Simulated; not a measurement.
# TiO3Eu, PBE: a self-consistent calculation at fixed positions

Program: an electronic-structure code (development build), plane waves with its own PAW datasets. The cell is disordered. It was generated, and needn't be a real material.

## Input

Lengths are in Å, energies in eV and positions fractional. Keys for the starting density, mixing and convergence are left out.

```yaml
crystal:
  lattice:
    - [3.292208, -2.792153, 0.26037]
    - [1.078147, 3.040508, -0.259789]
    - [-0.384656, -0.49743, 5.239541]
  atoms:
    - { symbol: Ti, position: [0.255369, 0.210764, 0.68112] }
    - { symbol: O, position: [0.846275, 0.397262, 0.519782] }
    - { symbol: O, position: [0.70373, 0.993972, 0.699891] }
    - { symbol: O, position: [0.502743, 0.062005, 0.308553] }
    - { symbol: Eu, position: [0.833465, 0.641889, 0.059913] }
kpoints:
  mp_grid: { grid: [5, 6, 4], shift: [0.5, 0.0, 0.0] }
magnetization:
  spin_polarized: false
scf:
  occupations: { method: fermi_dirac }
  lower_state_search: "off"
hamiltonian:
  pseudopotentials: { kind: paw }
  xc: pbe
basis:
  ecutwfc: 420
```

## Result

- Free energy: -12958.8604 eV per cell, -2591.7721 eV per atom (its zero depends on the PAW datasets)
- Energy extrapolated to zero smearing: -12958.4876 eV per cell
- Valence electrons: 47
- k-points at the start of the run: 62
- Spin: not polarised

Electrons near each atom are the smooth valence density's integral over a sphere (radii in Å: Ti 1.40, O 0.95, Eu 1.40). The spheres may overlap, only waves up to 11 Å⁻¹ are summed, and the values aren't ionic charges.

| Atom | Electrons |
|---|---|
| Ti 1 | 10.72 |
| O 2 | 5.51 |
| O 3 | 5.58 |
| O 4 | 5.53 |
| Eu 5 | 14.83 |

Long-wave Fourier components of the smooth valence density, as the integral over the cell of the density times exp(-iG·r), in electrons:

| h k l | d, Å | Re | Im |
|---|---|---|---|
| 0 0 1 | 5.178 | -0.45 | 4.65 |
| 1 0 0 | 4.038 | 1.96 | 10.6 |
| 1 0 -1 | 3.191 | -1.23 | 4.92 |
| 1 0 1 | 3.178 | 9.78 | 7.64 |
| 0 1 0 | 2.972 | 0.68 | -3.51 |
| 1 -1 0 | 2.939 | 1.00 | -9.54 |
| 0 1 -1 | 2.807 | -12.6 | 8.74 |
| 1 -1 1 | 2.775 | -0.62 | 0.53 |
| 0 0 2 | 2.589 | -0.42 | -11.0 |
| 0 1 1 | 2.397 | 1.70 | 13.5 |
| 1 -1 -1 | 2.382 | 10.5 | -11.4 |
| 1 0 -2 | 2.184 | 5.35 | 12.0 |
| 1 0 2 | 2.176 | 10.0 | 3.43 |
| 0 1 -2 | 2.156 | -11.4 | 3.47 |

This state isn't known to be the ground state. Spin polarisation was switched off, and a magnetic state may lie much lower.
